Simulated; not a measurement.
# Lu2S4Na2, a composed functional: a self-consistent calculation at fixed positions

Program: an electronic-structure code (development build), plane waves with its own PAW datasets. The cell is a slab in vacuum. It was generated, and needn't be a real material.

## Input

Lengths are in Å, energies in eV and positions fractional. Keys for the starting density, mixing and convergence are left out.

```yaml
crystal:
  lattice:
    - [3.851231, 0.0, 0.0]
    - [1.936485, 3.165574, 0.0]
    - [0.0, 0.0, 25.574152]
  atoms:
    - { symbol: Lu, position: [0.890243, 0.830449, 0.096216] }
    - { symbol: Lu, position: [0.561839, 0.383645, 0.342987] }
    - { symbol: S, position: [0.220152, 0.179991, 0.035502] }
    - { symbol: S, position: [0.873079, 0.78159, 0.288474] }
    - { symbol: S, position: [0.52909, 0.477923, 0.15229] }
    - { symbol: S, position: [0.232275, 0.997866, 0.401092] }
    - { symbol: Na, position: [0.177899, 0.135661, 0.21938] }
    - { symbol: Na, position: [0.889237, 0.690631, 0.471395] }
kpoints:
  mp_grid: { grid: [6, 6, 1], shift: [0.0, 0.0, 0.0] }
magnetization:
  spin_polarized: false
scf:
  occupations: { method: gaussian, width: 0.059 }
  lower_state_search: "off"
hamiltonian:
  pseudopotentials: { kind: paw }
  xc: { exchange: { pbe: 0.21, rpw86: 0.79 }, correlation: pbe }
basis:
  ecutwfc: 420
```

## Result

- Free energy: -36227.8020 eV per cell, -4528.4753 eV per atom (its zero depends on the PAW datasets)
- Energy extrapolated to zero smearing: -36227.8008 eV per cell
- Valence electrons: 92
- k-points at the start of the run: 20
- Spin: not polarised

Electrons near each atom are the smooth valence density's integral over a sphere (radii in Å: Lu 1.40, S 1.32, Na 1.40). The spheres may overlap, only waves up to 11 Å⁻¹ are summed, and the values aren't ionic charges.

| Atom | Electrons |
|---|---|
| Lu 1 | 23.02 |
| Lu 2 | 23.13 |
| S 3 | 5.29 |
| S 4 | 5.59 |
| S 5 | 5.56 |
| S 6 | 5.54 |
| Na 7 | 8.39 |
| Na 8 | 8.25 |

Long-wave Fourier components of the smooth valence density, as its integral over the cell times exp(-iG·r), in electrons:

| h k l | d, Å | Re | Im |
|---|---|---|---|
| 0 0 1 | 25.574 | 2.69 | -60.6 |
| 0 0 2 | 12.787 | -0.82 | -0.31 |
| 0 0 3 | 8.525 | 9.85 | -30.3 |
| 0 0 4 | 6.394 | -22.4 | -21.7 |
| 0 0 5 | 5.115 | -21.5 | 6.44 |
| 0 0 6 | 4.262 | 1.97 | 1.98 |
| 0 0 7 | 3.654 | -25.3 | -1.52 |
| 1 1 0 | 3.295 | 4.29 | 18.3 |
| 1 0 0 | 3.285 | 5.54 | 13.2 |
| 1 1 1 | 3.268 | 2.50 | -2.24 |
| 1 1 -1 | 3.268 | -16.8 | 15.9 |
| 1 0 1 | 3.259 | 21.0 | 1.70 |
| 1 0 -1 | 3.259 | 6.91 | -2.62 |
| 0 0 8 | 3.197 | 2.07 | 37.6 |

This state isn't known to be the ground state.
